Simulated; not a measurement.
# Zn6Y2Ge3, PBE: a self-consistent calculation at fixed positions

Program: an electronic-structure code (development build), plane waves with its own PAW datasets. The cell is a known structure type with other elements put in, then strained and with its atoms displaced. It was generated, and needn't be a real material.

## Input

Lengths are in Å, energies in eV and positions fractional. Keys for the starting density, mixing and convergence are left out.

```yaml
crystal:
  lattice:
    - [7.433715, 0.033901, 0.048751]
    - [-3.687498, 6.476472, -0.029971]
    - [0.026053, -0.003453, 3.996435]
  atoms:
    - { symbol: Zn, position: [0.202624, 0.036744, 0.095805] }
    - { symbol: Zn, position: [0.809716, 0.822267, 0.921302] }
    - { symbol: Zn, position: [0.995064, 0.177442, 0.005854] }
    - { symbol: "Y", position: [0.312926, 0.62494, 0.065848] }
    - { symbol: "Y", position: [0.718688, 0.336537, 0.030534] }
    - { symbol: Ge, position: [0.399075, 0.061659, 0.453424] }
    - { symbol: Ge, position: [0.616545, 0.626466, 0.507116] }
    - { symbol: Ge, position: [0.969429, 0.384913, 0.537758] }
    - { symbol: Zn, position: [0.760634, 0.026657, 0.462108] }
    - { symbol: Zn, position: [0.323493, 0.335658, 0.508553] }
    - { symbol: Zn, position: [0.959419, 0.70288, 0.531244] }
kpoints:
  mp_grid: { grid: [3, 3, 5], shift: [0.5, 0.0, 0.5] }
magnetization:
  spin_polarized: false
scf:
  occupations: { method: fermi_dirac }
  lower_state_search: "off"
hamiltonian:
  pseudopotentials: { kind: paw }
  xc: pbe
basis:
  ecutwfc: 420
```

## Result

- Free energy: -40495.7178 eV per cell, -3681.4289 eV per atom (its zero depends on the PAW datasets)
- Energy extrapolated to zero smearing: -40495.6675 eV per cell
- Valence electrons: 136
- k-points at the start of the run: 23
- Spin: not polarised

Electrons near each atom are the smooth valence density's integral over a sphere (radii in Å: Zn 1.40, Y 1.40, Ge 1.40). The spheres may overlap, only waves up to 11 Å⁻¹ are summed, and the values aren't ionic charges.

| Atom | Electrons |
|---|---|
| Zn 1 | 11.86 |
| Zn 2 | 11.75 |
| Zn 3 | 11.75 |
| Y 4 | 8.87 |
| Y 5 | 9.11 |
| Ge 6 | 13.38 |
| Ge 7 | 13.45 |
| Ge 8 | 13.41 |
| Zn 9 | 11.49 |
| Zn 10 | 11.61 |
| Zn 11 | 11.45 |

Long-wave Fourier components of the smooth valence density, as its integral over the cell times exp(-iG·r), in electrons:

| h k l | d, Å | Re | Im |
|---|---|---|---|
| 0 1 0 | 6.493 | 4.50 | -8.85 |
| 1 0 0 | 6.476 | 12.1 | 7.88 |
| 1 -1 0 | 6.426 | 15.2 | 0.79 |
| 0 0 1 | 3.996 | -21.9 | -5.36 |
| 1 1 0 | 3.756 | -13.6 | -7.60 |
| 1 -2 0 | 3.726 | -4.64 | -21.5 |
| 2 -1 0 | 3.716 | -18.8 | 9.72 |
| 1 0 1 | 3.417 | 1.22 | 2.17 |
| 1 -1 1 | 3.412 | 1.83 | 9.56 |
| 0 1 -1 | 3.406 | 18.1 | 8.61 |
| 0 1 1 | 3.401 | 5.88 | -8.84 |
| 1 0 -1 | 3.385 | 22.0 | -11.3 |
| 1 -1 -1 | 3.375 | 7.76 | 1.82 |
| 0 2 0 | 3.247 | -0.32 | -11.8 |

This state isn't known to be the ground state.
